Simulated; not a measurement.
# Al4Hg2Au8, a composed functional: a self-consistent calculation at fixed positions

Program: an electronic-structure code (development build), plane waves with its own PAW datasets. The cell is disordered. It was generated, and needn't be a real material.

## Input

Lengths are in Å, energies in eV and positions fractional. Keys for the starting density, mixing and convergence are left out.

```yaml
crystal:
  lattice:
    - [5.84671, -0.753372, 0.086006]
    - [0.395752, 6.463308, 0.0844]
    - [0.184647, -0.43877, 7.693414]
  atoms:
    - { symbol: Al, position: [0.456439, 0.152119, 0.261341] }
    - { symbol: Al, position: [0.12619, 0.085972, 0.919351] }
    - { symbol: Hg, position: [0.242525, 0.487226, 0.347364] }
    - { symbol: Hg, position: [0.117492, 0.890209, 0.384566] }
    - { symbol: Au, position: [0.15916, 0.699669, 0.048946] }
    - { symbol: Au, position: [0.587032, 0.085314, 0.846572] }
    - { symbol: Au, position: [0.664867, 0.933511, 0.498742] }
    - { symbol: Au, position: [0.285541, 0.612835, 0.692509] }
    - { symbol: Au, position: [0.849388, 0.74407, 0.783893] }
    - { symbol: Au, position: [0.677375, 0.831704, 0.12746] }
    - { symbol: Au, position: [0.810641, 0.43965, 0.215666] }
    - { symbol: Au, position: [0.724721, 0.386307, 0.578086] }
    - { symbol: Al, position: [0.294992, 0.19493, 0.601298] }
    - { symbol: Al, position: [0.529766, 0.481057, 0.949643] }
kpoints:
  mp_grid: { grid: [3, 3, 3], shift: [0.5, 0.0, 0.5] }
magnetization:
  spin_polarized: false
scf:
  occupations: { method: fermi_dirac }
  lower_state_search: "off"
hamiltonian:
  pseudopotentials: { kind: paw }
  xc: { exchange: r2scan, correlation: pbesol }
basis:
  ecutwfc: 500
```

## Result

- Free energy: -135271.9322 eV per cell, -9662.2809 eV per atom (its zero depends on the PAW datasets)
- Energy extrapolated to zero smearing: -135271.8513 eV per cell
- Valence electrons: 204
- k-points at the start of the run: 14
- Spin: not polarised

Electrons near each atom are the smooth valence density's integral over a sphere (radii in Å: Al 1.40, Hg 1.40, Au 1.40). The spheres may overlap, only waves up to 11 Å⁻¹ are summed, and the values aren't ionic charges.

| Atom | Electrons |
|---|---|
| Al 1 | 2.02 |
| Al 2 | 1.77 |
| Hg 3 | 18.72 |
| Hg 4 | 18.67 |
| Au 5 | 17.88 |
| Au 6 | 17.88 |
| Au 7 | 17.82 |
| Au 8 | 17.83 |
| Au 9 | 17.88 |
| Au 10 | 17.85 |
| Au 11 | 17.86 |
| Au 12 | 17.77 |
| Al 13 | 2.00 |
| Al 14 | 1.94 |

Long-wave Fourier components of the smooth valence density, as its integral over the cell times exp(-iG·r), in electrons:

| h k l | d, Å | Re | Im |
|---|---|---|---|
| 0 0 1 | 7.694 | -15.1 | -5.37 |
| 0 1 0 | 6.457 | -11.4 | 44.7 |
| 1 0 0 | 5.877 | -0.64 | 20.4 |
| 0 1 -1 | 5.045 | 3.41 | 5.30 |
| 0 1 1 | 4.853 | 5.76 | 22.0 |
| 1 0 1 | 4.770 | -10.9 | -12.8 |
| 1 0 -1 | 4.577 | 11.9 | 20.8 |
| 1 -1 0 | 4.494 | -30.5 | 1.42 |
| 1 1 0 | 4.212 | -0.64 | 40.5 |
| 1 -1 1 | 3.986 | -3.76 | -7.18 |
| 0 0 2 | 3.847 | -10.8 | -0.46 |
| 1 -1 -1 | 3.783 | -7.25 | -1.81 |
| 1 1 1 | 3.703 | -35.4 | 3.17 |
| 1 1 -1 | 3.687 | 0.79 | 6.07 |

This state isn't known to be the ground state.
